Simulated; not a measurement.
# Si2F6, PBE: a self-consistent calculation at fixed positions

Program: an electronic-structure code (development build), plane waves with its own PAW datasets. The cell is a known structure type with other elements put in, then strained and with its atoms displaced. It was generated, and needn't be a real material.

## Input

Lengths are in Å, energies in eV and positions fractional. Keys for the starting density, mixing and convergence are left out.

```yaml
crystal:
  lattice:
    - [4.744496, 0.038352, 0.041201]
    - [-2.339035, 4.308461, -0.030784]
    - [-2.325583, 1.413211, 4.199314]
  atoms:
    - { symbol: Si, position: [0.963604, 0.950519, 0.021173] }
    - { symbol: Si, position: [0.480954, 0.452584, 0.513511] }
    - { symbol: F, position: [0.120859, 0.605222, 0.277231] }
    - { symbol: F, position: [0.357679, 0.200939, 0.239849] }
    - { symbol: F, position: [0.77047, 0.89397, 0.207859] }
    - { symbol: F, position: [0.899364, 0.382337, 0.777619] }
    - { symbol: F, position: [0.69104, 0.761116, 0.763284] }
    - { symbol: F, position: [0.206542, 0.113694, 0.766945] }
kpoints:
  mp_grid: { grid: [5, 5, 4], shift: [0.5, 0.5, 0.0] }
magnetization:
  spin_polarized: false
scf:
  occupations: { method: fermi_dirac }
  lower_state_search: "off"
hamiltonian:
  pseudopotentials: { kind: paw }
  xc: pbe
basis:
  ecutwfc: 420
```

## Result

- Free energy: -6122.5432 eV per cell, -765.3179 eV per atom (its zero depends on the PAW datasets)
- Energy extrapolated to zero smearing: -6122.5432 eV per cell
- Valence electrons: 50
- k-points at the start of the run: 51
- Spin: not polarised

Electrons near each atom are the smooth valence density's integral over a sphere (radii in Å: Si 1.40, F 0.96). The spheres may overlap, only waves up to 11 Å⁻¹ are summed, and the values aren't ionic charges.

| Atom | Electrons |
|---|---|
| Si 1 | 7.77 |
| Si 2 | 4.07 |
| F 3 | 6.80 |
| F 4 | 6.77 |
| F 5 | 6.94 |
| F 6 | 6.76 |
| F 7 | 6.85 |
| F 8 | 6.82 |

Long-wave Fourier components of the smooth valence density, as its integral over the cell times exp(-iG·r), in electrons:

| h k l | d, Å | Re | Im |
|---|---|---|---|
| 0 0 1 | 4.223 | 3.05 | 0.07 |
| 0 1 0 | 4.101 | 2.16 | -0.37 |
| 1 0 0 | 3.991 | 5.56 | 0.69 |
| 1 -1 -1 | 3.909 | 2.46 | -1.99 |
| 0 1 1 | 3.565 | 7.88 | -1.25 |
| 1 -1 0 | 3.489 | 8.47 | -0.66 |
| 1 0 -1 | 3.473 | 8.68 | 0.11 |
| 0 1 -1 | 2.562 | -0.25 | 0.83 |
| 1 0 1 | 2.542 | -4.08 | 4.51 |
| 1 -1 -2 | 2.493 | -5.07 | 4.54 |
| 1 1 0 | 2.482 | -14.5 | 0.54 |
| 1 -2 -1 | 2.448 | -8.43 | 1.58 |
| 2 -1 -1 | 2.372 | -12.0 | -1.71 |
| 0 1 2 | 2.182 | -0.85 | -2.97 |

This state isn't known to be the ground state.
